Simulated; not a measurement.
# TaCuN2, r2SCAN: a self-consistent calculation at fixed positions

Program: an electronic-structure code (development build), plane waves with its own PAW datasets. The cell matches entry 4030363 of the Crystallography Open Database, at 0.976 times its volume per atom.

## Input

Lengths are in Å, energies in eV and positions fractional. Keys for the starting density, mixing and convergence are left out.

```yaml
crystal:
  lattice:
    - [3.110652, 0.0, 0.0]
    - [-1.555326, 2.693908, 0.0]
    - [0.0, -1.795935, 5.765687]
  atoms:
    - { symbol: Ta, position: [0.5, 0.0, 0.5] }
    - { symbol: Cu, position: [0.0, 0.0, 0.0] }
    - { symbol: "N", position: [0.119, 0.238, 0.357] }
    - { symbol: "N", position: [0.881, 0.762, 0.643] }
kpoints:
  mp_grid: { grid: [7, 7, 3], shift: [0.0, 0.5, 0.5] }
magnetization:
  spin_polarized: false
scf:
  occupations: { method: fermi_dirac }
  lower_state_search: "off"
hamiltonian:
  pseudopotentials: { kind: paw }
  xc: r2scan
basis:
  ecutwfc: 500
```

## Result

- Free energy: -17346.2589 eV per cell, -4336.5647 eV per atom (its zero depends on the PAW datasets)
- Energy extrapolated to zero smearing: -17346.2588 eV per cell
- Valence electrons: 42
- k-points at the start of the run: 44
- Spin: not polarised

Electrons near each atom are the smooth valence density's integral over a sphere (radii in Å: Ta 1.40, Cu 1.40, N 1.02). The spheres may overlap, only waves up to 11 Å⁻¹ are summed, and the values aren't ionic charges.

| Atom | Electrons |
|---|---|
| Ta 1 | 12.32 |
| Cu 2 | 18.44 |
| N 3 | 5.29 |
| N 4 | 5.29 |

Long-wave Fourier components of the smooth valence density, as its integral over the cell times exp(-iG·r), in electrons:

| h k l | d, Å | Re | Im |
|---|---|---|---|
| 0 0 1 | 5.766 | 1.34 | 0.00 |
| 0 0 2 | 2.883 | 19.0 | 0.00 |
| 1 0 0 | 2.662 | 12.8 | 0.00 |
| 1 -1 0 | 2.662 | 12.8 | 0.00 |
| 0 1 -1 | 2.662 | 12.8 | 0.00 |
| 1 0 -1 | 2.572 | 19.3 | 0.00 |
| 1 -1 1 | 2.572 | 19.3 | 0.00 |
| 0 1 0 | 2.572 | 19.3 | 0.00 |
| 0 1 -2 | 2.287 | 11.8 | 0.00 |
| 1 0 1 | 2.287 | 11.8 | 0.00 |
| 1 -1 -1 | 2.287 | 11.8 | 0.00 |
| 1 0 -2 | 2.126 | 4.07 | 0.00 |
| 1 -1 2 | 2.126 | 4.07 | 0.00 |
| 0 1 1 | 2.126 | 4.07 | 0.00 |

This state isn't known to be the ground state.
